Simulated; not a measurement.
# Zn2Te2N3H8, r2SCAN: a self-consistent calculation at fixed positions

Program: an electronic-structure code (development build), plane waves with its own PAW datasets. The cell is a crystal's, with a point defect. It was generated, and needn't be a real material.

## Input

Lengths are in Å, energies in eV and positions fractional. Keys for the starting density, mixing and convergence are left out.

```yaml
crystal:
  lattice:
    - [4.180971, 0.031807, -0.03623]
    - [0.052022, 7.101354, 0.019199]
    - [-1.18423, 0.011519, 7.344124]
  atoms:
    - { symbol: Zn, position: [0.765621, 0.957041, 0.546848] }
    - { symbol: Zn, position: [0.233482, 0.459446, 0.453851] }
    - { symbol: Te, position: [0.786268, 0.327593, 0.622524] }
    - { symbol: Te, position: [0.217532, 0.82951, 0.372652] }
    - { symbol: "N", position: [0.152952, 0.337455, 0.174881] }
    - { symbol: H, position: [0.835259, 0.689633, 0.804958] }
    - { symbol: H, position: [0.195352, 0.200494, 0.184461] }
    - { symbol: H, position: [0.060461, 0.867952, 0.87612] }
    - { symbol: H, position: [0.956861, 0.367886, 0.119997] }
    - { symbol: "N", position: [0.602172, 0.896925, 0.935671] }
    - { symbol: "N", position: [0.391881, 0.407806, 0.074829] }
    - { symbol: H, position: [0.595881, 0.043151, 0.915992] }
    - { symbol: H, position: [0.407564, 0.545831, 0.090404] }
    - { symbol: H, position: [0.754135, 0.883914, 0.063999] }
    - { symbol: H, position: [0.247772, 0.373699, 0.936409] }
kpoints:
  mp_grid: { grid: [5, 3, 3], shift: [0.0, 0.0, 0.5] }
magnetization:
  spin_polarized: false
scf:
  occupations: { method: gaussian, width: 0.2124 }
  lower_state_search: "off"
hamiltonian:
  pseudopotentials: { kind: paw }
  xc: r2scan
basis:
  ecutwfc: 500
```

## Result

- Free energy: -21919.6477 eV per cell, -1461.3098 eV per atom (its zero depends on the PAW datasets)
- Energy extrapolated to zero smearing: -21919.6076 eV per cell
- Valence electrons: 79
- k-points at the start of the run: 23
- Spin: not polarised

Electrons near each atom are the smooth valence density's integral over a sphere (radii in Å: Zn 1.40, Te 1.40, N 1.02, H 0.66). The spheres may overlap, only waves up to 11 Å⁻¹ are summed, and the values aren't ionic charges.

| Atom | Electrons |
|---|---|
| Zn 1 | 11.09 |
| Zn 2 | 11.23 |
| Te 3 | 14.20 |
| Te 4 | 14.20 |
| N 5 | 5.71 |
| H 6 | 0.42 |
| H 7 | 1.02 |
| H 8 | 0.42 |
| H 9 | 1.28 |
| N 10 | 4.97 |
| N 11 | 5.43 |
| H 12 | 0.91 |
| H 13 | 1.02 |
| H 14 | 0.90 |
| H 15 | 0.79 |

Long-wave Fourier components of the smooth valence density, as its integral over the cell times exp(-iG·r), in electrons:

| h k l | d, Å | Re | Im |
|---|---|---|---|
| 0 0 1 | 7.333 | -26.0 | -4.62 |
| 0 1 0 | 7.101 | -2.51 | -3.58 |
| 0 1 1 | 5.116 | 6.69 | 1.42 |
| 0 1 -1 | 5.087 | -8.45 | -3.91 |
| 1 0 0 | 4.122 | 3.61 | -3.61 |
| 1 0 -1 | 3.882 | 16.9 | -0.02 |
| 0 0 2 | 3.667 | 18.9 | -3.42 |
| 1 1 0 | 3.589 | 5.87 | 11.7 |
| 0 2 0 | 3.550 | 4.69 | 38.9 |
| 1 -1 0 | 3.541 | -8.43 | 16.1 |
| 1 1 -1 | 3.423 | -15.7 | -5.35 |
| 1 -1 -1 | 3.389 | 11.9 | 0.66 |
| 1 0 1 | 3.360 | -33.5 | -3.08 |
| 0 1 2 | 3.265 | -20.7 | 8.80 |

This state isn't known to be the ground state.
